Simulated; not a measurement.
# Sc3RhC4, PBE: a self-consistent calculation at fixed positions

Program: an electronic-structure code (development build), plane waves with its own PAW datasets. The cell is a known structure type with other elements put in, then strained and with its atoms displaced. It was generated, and needn't be a real material.

## Input

Lengths are in Å, energies in eV and positions fractional. Keys for the starting density, mixing and convergence are left out.

```yaml
crystal:
  lattice:
    - [0.042992, 4.692247, -0.038839]
    - [3.315041, 0.031933, -0.051458]
    - [1.774576, 2.415661, -6.210581]
  atoms:
    - { symbol: Sc, position: [0.494104, 0.995392, 0.004563] }
    - { symbol: Sc, position: [0.193196, 0.182253, 0.615958] }
    - { symbol: Sc, position: [0.80682, 0.815717, 0.380717] }
    - { symbol: Rh, position: [0.992565, 0.491482, 0.009376] }
    - { symbol: C, position: [0.545036, 0.36999, 0.25935] }
    - { symbol: C, position: [0.208233, 0.37115, 0.251286] }
    - { symbol: C, position: [0.461982, 0.626346, 0.74636] }
    - { symbol: C, position: [0.791144, 0.629108, 0.736325] }
kpoints:
  mp_grid: { grid: [4, 6, 3], shift: [0.0, 0.0, 0.5] }
magnetization:
  spin_polarized: false
scf:
  occupations: { method: gaussian, width: 0.0926 }
  lower_state_search: "off"
hamiltonian:
  pseudopotentials: { kind: paw }
  xc: pbe
basis:
  ecutwfc: 420
```

## Result

- Free energy: -13817.5202 eV per cell, -1727.1900 eV per atom (its zero depends on the PAW datasets)
- Energy extrapolated to zero smearing: -13817.5127 eV per cell
- Valence electrons: 66
- k-points at the start of the run: 38
- Spin: not polarised

Electrons near each atom are the smooth valence density's integral over a sphere (radii in Å: Sc 1.40, Rh 1.40, C 1.06). The spheres may overlap, only waves up to 11 Å⁻¹ are summed, and the values aren't ionic charges.

| Atom | Electrons |
|---|---|
| Sc 1 | 9.89 |
| Sc 2 | 9.76 |
| Sc 3 | 9.84 |
| Rh 4 | 16.51 |
| C 5 | 3.92 |
| C 6 | 3.90 |
| C 7 | 3.96 |
| C 8 | 3.93 |

Long-wave Fourier components of the smooth valence density, as its integral over the cell times exp(-iG·r), in electrons:

| h k l | d, Å | Re | Im |
|---|---|---|---|
| 0 0 1 | 6.163 | 9.95 | -1.33 |
| 1 0 1 | 4.409 | 7.25 | -0.50 |
| 1 0 0 | 4.360 | 6.67 | 0.46 |
| 0 1 1 | 3.225 | -7.28 | 0.01 |
| 0 1 0 | 3.175 | -5.88 | -0.39 |
| 1 0 2 | 3.116 | -3.54 | -1.23 |
| 0 0 2 | 3.081 | 8.95 | -1.83 |
| 1 0 -1 | 3.066 | -3.57 | 0.69 |
| 1 1 1 | 2.730 | 0.31 | -0.39 |
| 1 -1 0 | 2.683 | 0.26 | -0.11 |
| 0 1 2 | 2.619 | -7.41 | 0.34 |
| 0 1 -1 | 2.541 | -7.74 | -0.69 |
| 1 1 2 | 2.529 | -23.0 | 0.30 |
| 1 -1 -1 | 2.474 | -22.4 | -0.44 |

This state isn't known to be the ground state.
